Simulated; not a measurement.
# Tl2Au6Rb4, PBE: a self-consistent calculation at fixed positions

Program: an electronic-structure code (development build), plane waves with its own PAW datasets. The cell is disordered. It was generated, and needn't be a real material.

## Input

Lengths are in Å, energies in eV and positions fractional. Keys for the starting density, mixing and convergence are left out.

```yaml
crystal:
  lattice:
    - [7.363085, -0.187362, -0.154797]
    - [0.114039, 7.658909, -0.863287]
    - [-0.83994, -0.271518, 6.19725]
  atoms:
    - { symbol: Tl, position: [0.399833, 0.911326, 0.116921] }
    - { symbol: Tl, position: [0.365682, 0.145891, 0.495541] }
    - { symbol: Au, position: [0.966574, 0.55507, 0.284577] }
    - { symbol: Au, position: [0.867038, 0.33002, 0.915059] }
    - { symbol: Au, position: [0.633648, 0.069077, 0.810124] }
    - { symbol: Au, position: [0.716547, 0.852997, 0.381989] }
    - { symbol: Au, position: [0.376178, 0.236342, 0.995521] }
    - { symbol: Au, position: [0.710848, 0.252493, 0.442769] }
    - { symbol: Rb, position: [0.423955, 0.554046, 0.370387] }
    - { symbol: Rb, position: [0.052186, 0.993525, 0.728238] }
    - { symbol: Rb, position: [0.18377, 0.563803, 0.826709] }
    - { symbol: Rb, position: [0.7142, 0.69482, 0.889623] }
kpoints:
  mp_grid: { grid: [3, 3, 3], shift: [0.0, 0.0, 0.0] }
magnetization:
  spin_polarized: false
scf:
  occupations: { method: gaussian, width: 0.0375 }
  lower_state_search: "off"
hamiltonian:
  pseudopotentials: { kind: paw }
  xc: pbe
basis:
  ecutwfc: 420
```

## Result

- Free energy: -114851.0216 eV per cell, -9570.9185 eV per atom (its zero depends on the PAW datasets)
- Energy extrapolated to zero smearing: -114851.0200 eV per cell
- Valence electrons: 176
- k-points at the start of the run: 14
- Spin: not polarised

Electrons near each atom are the smooth valence density's integral over a sphere (radii in Å: Tl 1.40, Au 1.40, Rb 1.40). The spheres may overlap, only waves up to 11 Å⁻¹ are summed, and the values aren't ionic charges.

| Atom | Electrons |
|---|---|
| Tl 1 | 11.45 |
| Tl 2 | 11.39 |
| Au 3 | 17.77 |
| Au 4 | 17.88 |
| Au 5 | 17.96 |
| Au 6 | 17.83 |
| Au 7 | 17.89 |
| Au 8 | 17.73 |
| Rb 9 | 7.53 |
| Rb 10 | 7.55 |
| Rb 11 | 7.52 |
| Rb 12 | 7.55 |

Long-wave Fourier components of the smooth valence density, as its integral over the cell times exp(-iG·r), in electrons:

| h k l | d, Å | Re | Im |
|---|---|---|---|
| 0 1 0 | 7.610 | 10.4 | -27.8 |
| 1 0 0 | 7.276 | -18.2 | 30.5 |
| 0 0 1 | 6.106 | 5.84 | -4.07 |
| 1 -1 0 | 5.347 | -34.9 | -7.52 |
| 0 1 -1 | 5.182 | -25.3 | -25.9 |
| 1 1 0 | 5.174 | -33.5 | 16.4 |
| 1 0 -1 | 5.087 | 1.19 | -16.8 |
| 1 1 -1 | 4.461 | -5.71 | -30.4 |
| 0 1 1 | 4.431 | 15.5 | 5.80 |
| 1 0 1 | 4.353 | -0.21 | -14.6 |
| 1 -1 -1 | 4.030 | -1.64 | -1.42 |
| 1 -1 1 | 4.016 | -15.0 | -2.41 |
| 0 2 0 | 3.805 | -8.76 | -6.79 |
| 2 0 0 | 3.638 | -14.2 | 18.1 |

This state isn't known to be the ground state.
